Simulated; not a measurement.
# Sr2I8Fe2, PBE: a self-consistent calculation at fixed positions

Program: an electronic-structure code (development build), plane waves with its own PAW datasets. The cell is a known structure type with other elements put in, then strained and with its atoms displaced. It was generated, and needn't be a real material.

## Input

Lengths are in Å, energies in eV and positions fractional. Keys for the starting density, mixing and convergence are left out.

```yaml
crystal:
  lattice:
    - [-1.624255, 0.037043, 7.996566]
    - [7.00985, 0.007029, -0.022258]
    - [2.699858, 7.051679, 4.021013]
  atoms:
    - { symbol: Sr, position: [0.870485, 0.609785, 0.281642] }
    - { symbol: Sr, position: [0.145202, 0.39102, 0.729146] }
    - { symbol: I, position: [0.866481, 0.622514, 0.882692] }
    - { symbol: I, position: [0.26693, 0.99985, 0.869592] }
    - { symbol: I, position: [0.14514, 0.35841, 0.120791] }
    - { symbol: I, position: [0.750041, 0.013726, 0.111228] }
    - { symbol: Fe, position: [0.49895, 0.74711, 0.002493] }
    - { symbol: Fe, position: [0.50305, 0.250418, 0.997337] }
    - { symbol: I, position: [0.445964, 0.367772, 0.353409] }
    - { symbol: I, position: [0.203396, 0.775866, 0.371409] }
    - { symbol: I, position: [0.556856, 0.641693, 0.656604] }
    - { symbol: I, position: [0.800497, 0.188312, 0.650557] }
kpoints:
  mp_grid: { grid: [3, 3, 3], shift: [0.0, 0.0, 0.0] }
magnetization:
  spin_polarized: false
scf:
  occupations: { method: fermi_dirac }
  lower_state_search: "off"
hamiltonian:
  pseudopotentials: { kind: paw }
  xc: pbe
basis:
  ecutwfc: 420
```

## Result

- Free energy: -76156.0401 eV per cell, -6346.3367 eV per atom (its zero depends on the PAW datasets)
- Energy extrapolated to zero smearing: -76155.5942 eV per cell
- Valence electrons: 188
- k-points at the start of the run: 14
- Spin: not polarised

Electrons near each atom are the smooth valence density's integral over a sphere (radii in Å: Sr 1.40, I 1.40, Fe 1.40). The spheres may overlap, only waves up to 11 Å⁻¹ are summed, and the values aren't ionic charges.

| Atom | Electrons |
|---|---|
| Sr 1 | 8.03 |
| Sr 2 | 8.08 |
| I 3 | 15.10 |
| I 4 | 15.10 |
| I 5 | 15.10 |
| I 6 | 15.10 |
| Fe 7 | 14.85 |
| Fe 8 | 14.85 |
| I 9 | 15.10 |
| I 10 | 15.12 |
| I 11 | 15.11 |
| I 12 | 15.10 |

Long-wave Fourier components of the smooth valence density, as its integral over the cell times exp(-iG·r), in electrons:

| h k l | d, Å | Re | Im |
|---|---|---|---|
| 0 0 1 | 7.029 | 34.1 | 3.12 |
| 1 0 1 | 6.976 | -20.9 | 1.51 |
| 1 0 0 | 6.919 | -20.5 | -0.84 |
| 0 1 1 | 6.178 | 12.8 | -0.37 |
| 0 1 0 | 6.159 | -14.2 | -0.97 |
| 1 -1 0 | 5.822 | 1.89 | 3.25 |
| 1 1 1 | 4.754 | -2.14 | -2.52 |
| 1 -1 1 | 4.492 | 2.91 | -0.66 |
| 1 -1 -1 | 4.475 | 0.02 | 0.98 |
| 1 0 2 | 4.060 | 8.16 | -0.35 |
| 1 0 -1 | 4.026 | 4.45 | 2.96 |
| 2 0 1 | 3.995 | 2.27 | 0.41 |
| 1 1 2 | 3.953 | 5.73 | 1.87 |
| 1 1 0 | 3.922 | -2.79 | 2.20 |

This state isn't known to be the ground state.
